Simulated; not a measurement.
# CuS2, a composed functional: a self-consistent calculation at fixed positions

Program: an electronic-structure code (development build), plane waves with its own PAW datasets. The cell is a known structure type with other elements put in, at an estimated volume. It was generated, and needn't be a real material.

## Input

Lengths are in Å, energies in eV and positions fractional. Keys for the starting density, mixing and convergence are left out.

```yaml
crystal:
  lattice:
    - [1.56244416, 2.70623296, 0.0]
    - [-1.56244416, 2.70623296, 0.0]
    - [-1.56244416, 0.90207464, 6.04211149]
  atoms:
    - { symbol: Cu, position: [0.0, 0.0, 0.0], spin: 1.0 }
    - { symbol: S, position: [0.25, 0.5, 0.75] }
    - { symbol: S, position: [0.417, 0.166, 0.251] }
kpoints:
  mp_grid: { grid: [4, 4, 2], shift: [0, 0, 0] }
magnetization:
  spin_polarized: true
scf:
  occupations: { method: gaussian, width: 0.1185 }
hamiltonian:
  pseudopotentials: { kind: paw }
  xc:
    exchange: hjs_pbesol
    correlation: pbesol
    exx: { coeff: 0.263, omega: 0.226 }
basis:
  ecutwfc: 420
```

## Result

The hybrid ran on the mesh above. Its free energy and density were then corrected to a 7×7×3 mesh, by adding the change that a PBEsol run showed between the two meshes.

- Free energy: -8378.5845 eV per cell, -2792.8615 eV per atom (its zero depends on the PAW datasets)
- Valence electrons: 31
- k-points at the start of the run: 14
- Spin: collinear
- Total spin moment of the cell: about 0.1 μB

Electrons near each atom are the smooth valence density's integral over a sphere (radii in Å: Cu 1.40, S 1.32). The spheres may overlap, only waves up to 11 Å⁻¹ are summed, and the values aren't ionic charges. The spin moments are the program's own, from other spheres that don't overlap.

| Atom | Electrons | Spin moment, μB |
|---|---|---|
| Cu 1 | 19.02 | 0.04 |
| S 2 | 5.12 | 0.04 |
| S 3 | 5.12 | 0.04 |

Long-wave Fourier components of the smooth valence density, as its integral over the cell times exp(-iG·r), in electrons:

| h k l | d, Å | Re | Im |
|---|---|---|---|
| 0 0 1 | 6.042 | 17.5 | 0.00 |
| 0 0 2 | 3.021 | 9.42 | 0.03 |
| 1 1 0 | 2.677 | 12.0 | 3.00 |
| 0 1 1 | 2.677 | 12.0 | -3.00 |
| 1 0 0 | 2.677 | 12.0 | -3.00 |
| 0 1 0 | 2.593 | 12.6 | -1.62 |
| 1 1 1 | 2.593 | 12.6 | 1.63 |
| 1 0 -1 | 2.593 | 12.6 | -1.63 |
| 1 1 -1 | 2.323 | 13.3 | -1.16 |
| 0 1 2 | 2.323 | 13.4 | 1.17 |
| 1 0 1 | 2.323 | 13.3 | 1.16 |
| 0 1 -1 | 2.169 | 13.0 | 1.62 |
| 1 0 -2 | 2.169 | 13.0 | 1.62 |
| 1 1 2 | 2.169 | 13.0 | -1.62 |

This state isn't known to be the ground state.
